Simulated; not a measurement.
# Ag2Pd2, r2SCAN: a self-consistent calculation at fixed positions

Program: an electronic-structure code (development build), plane waves with its own PAW datasets. The cell is a known structure type with other elements put in, then strained and with its atoms displaced. It was generated, and needn't be a real material.

## Input

Lengths are in Å, energies in eV and positions fractional. Keys for the starting density, mixing and convergence are left out.

```yaml
crystal:
  lattice:
    - [1.771604, 3.345122, 0.001665]
    - [-1.872258, 3.403235, -0.029426]
    - [0.042654, -0.021989, 5.174321]
  atoms:
    - { symbol: Ag, position: [0.318115, 0.331833, 0.258978] }
    - { symbol: Ag, position: [0.676653, 0.663673, 0.740011] }
    - { symbol: Pd, position: [0.002404, 0.99775, 0.002363] }
    - { symbol: Pd, position: [0.002167, 0.992532, 0.497781] }
kpoints:
  mp_grid: { grid: [6, 6, 4], shift: [0.5, 0.0, 0.5] }
magnetization:
  spin_polarized: false
scf:
  occupations: { method: fermi_dirac, width: 0.0747 }
  lower_state_search: "off"
hamiltonian:
  pseudopotentials: { kind: paw }
  xc: r2scan
basis:
  ecutwfc: 500
```

## Result

- Free energy: -29176.9200 eV per cell, -7294.2300 eV per atom (its zero depends on the PAW datasets)
- Energy extrapolated to zero smearing: -29176.8899 eV per cell
- Valence electrons: 74
- k-points at the start of the run: 72
- Spin: not polarised

Electrons near each atom are the smooth valence density's integral over a sphere (radii in Å: Ag 1.40, Pd 1.40). The spheres may overlap, only waves up to 11 Å⁻¹ are summed, and the values aren't ionic charges.

| Atom | Electrons |
|---|---|
| Ag 1 | 18.44 |
| Ag 2 | 18.41 |
| Pd 3 | 17.63 |
| Pd 4 | 17.75 |

Long-wave Fourier components of the smooth valence density, as the integral over the cell of the density times exp(-iG·r), in electrons:

| h k l | d, Å | Re | Im |
|---|---|---|---|
| 0 0 1 | 5.174 | -1.94 | -0.45 |
| 1 1 0 | 3.373 | 10.0 | -0.06 |
| 0 1 0 | 3.247 | 11.3 | 0.57 |
| 1 0 0 | 3.164 | 13.0 | -0.54 |
| 1 1 -1 | 2.836 | -19.1 | -0.58 |
| 1 1 1 | 2.815 | 20.6 | 0.00 |
| 0 1 -1 | 2.773 | 21.2 | 0.19 |
| 0 1 1 | 2.727 | -19.5 | -1.00 |
| 1 0 1 | 2.712 | -20.4 | -0.73 |
| 1 0 -1 | 2.687 | 21.4 | 0.58 |
| 0 0 2 | 2.587 | -1.72 | -0.16 |
| 1 1 -2 | 2.061 | 27.0 | 0.54 |
| 1 1 2 | 2.045 | 23.3 | 0.53 |
| 0 1 -2 | 2.042 | 22.2 | 0.54 |

This state isn't known to be the ground state.
